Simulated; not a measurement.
# O6B2Hg6, PBE: a self-consistent calculation at fixed positions

Program: an electronic-structure code (development build), plane waves with its own PAW datasets. The cell is a known structure type with other elements put in, then strained and with its atoms displaced. It was generated, and needn't be a real material.

## Input

Lengths are in Å, energies in eV and positions fractional. Keys for the starting density, mixing and convergence are left out.

```yaml
crystal:
  lattice:
    - [8.806613, -0.22934, -0.002497]
    - [-4.601921, 7.763097, -0.006286]
    - [-0.001016, -0.003541, 3.736869]
  atoms:
    - { symbol: O, position: [0.569349, 0.163353, 0.252171] }
    - { symbol: O, position: [0.409215, 0.566689, 0.764431] }
    - { symbol: O, position: [0.83785, 0.406098, 0.240899] }
    - { symbol: O, position: [0.428879, 0.84001, 0.756333] }
    - { symbol: O, position: [0.593683, 0.425333, 0.25689] }
    - { symbol: O, position: [0.151336, 0.581589, 0.739917] }
    - { symbol: B, position: [0.669473, 0.332044, 0.236904] }
    - { symbol: B, position: [0.336219, 0.670516, 0.743413] }
    - { symbol: Hg, position: [0.297931, 0.364146, 0.251599] }
    - { symbol: Hg, position: [0.942691, 0.299563, 0.77448] }
    - { symbol: Hg, position: [0.641984, 0.939202, 0.25346] }
    - { symbol: Hg, position: [0.70247, 0.647467, 0.741056] }
    - { symbol: Hg, position: [0.056567, 0.706226, 0.243181] }
    - { symbol: Hg, position: [0.351262, 0.051561, 0.73738] }
kpoints:
  mp_grid: { grid: [3, 3, 5], shift: [0.5, 0.5, 0.0] }
magnetization:
  spin_polarized: false
scf:
  occupations: { method: fermi_dirac }
  lower_state_search: "off"
hamiltonian:
  pseudopotentials: { kind: paw }
  xc: pbe
total_charge: 2
basis:
  ecutwfc: 420
```

## Result

- Free energy: -86608.8603 eV per cell, -6186.3472 eV per atom (its zero depends on the PAW datasets)
- Energy extrapolated to zero smearing: -86608.8040 eV per cell
- Valence electrons: 160
- k-points at the start of the run: 23
- Spin: not polarised

Electrons near each atom are the smooth valence density's integral over a sphere (radii in Å: O 0.95, B 1.15, Hg 1.40). The spheres may overlap, only waves up to 11 Å⁻¹ are summed, and the values aren't ionic charges.

| Atom | Electrons |
|---|---|
| O 1 | 5.81 |
| O 2 | 5.73 |
| O 3 | 5.86 |
| O 4 | 5.83 |
| O 5 | 5.77 |
| O 6 | 5.74 |
| B 7 | 6.47 |
| B 8 | 5.58 |
| Hg 9 | 18.27 |
| Hg 10 | 18.30 |
| Hg 11 | 18.26 |
| Hg 12 | 18.27 |
| Hg 13 | 18.26 |
| Hg 14 | 18.26 |

Long-wave Fourier components of the smooth valence density, as its integral over the cell times exp(-iG·r), in electrons:

| h k l | d, Å | Re | Im |
|---|---|---|---|
| 1 -1 0 | 7.802 | -16.0 | 0.51 |
| 0 1 0 | 7.641 | -15.8 | 1.34 |
| 1 0 0 | 7.459 | -15.0 | -0.06 |
| 1 -2 0 | 4.511 | -31.3 | -3.15 |
| 2 -1 0 | 4.399 | -29.1 | -0.68 |
| 1 1 0 | 4.312 | -29.2 | -0.63 |
| 2 -2 0 | 3.901 | -6.31 | 2.02 |
| 0 2 0 | 3.820 | -3.53 | 3.49 |
| 0 0 1 | 3.737 | 0.82 | -0.32 |
| 2 0 0 | 3.729 | -4.50 | -0.43 |
| 1 -1 1 | 3.371 | -7.36 | 2.46 |
| 1 -1 -1 | 3.370 | 3.29 | 2.35 |
| 0 1 -1 | 3.360 | 3.95 | -2.10 |
| 0 1 1 | 3.354 | -7.28 | -1.19 |

This state isn't known to be the ground state.
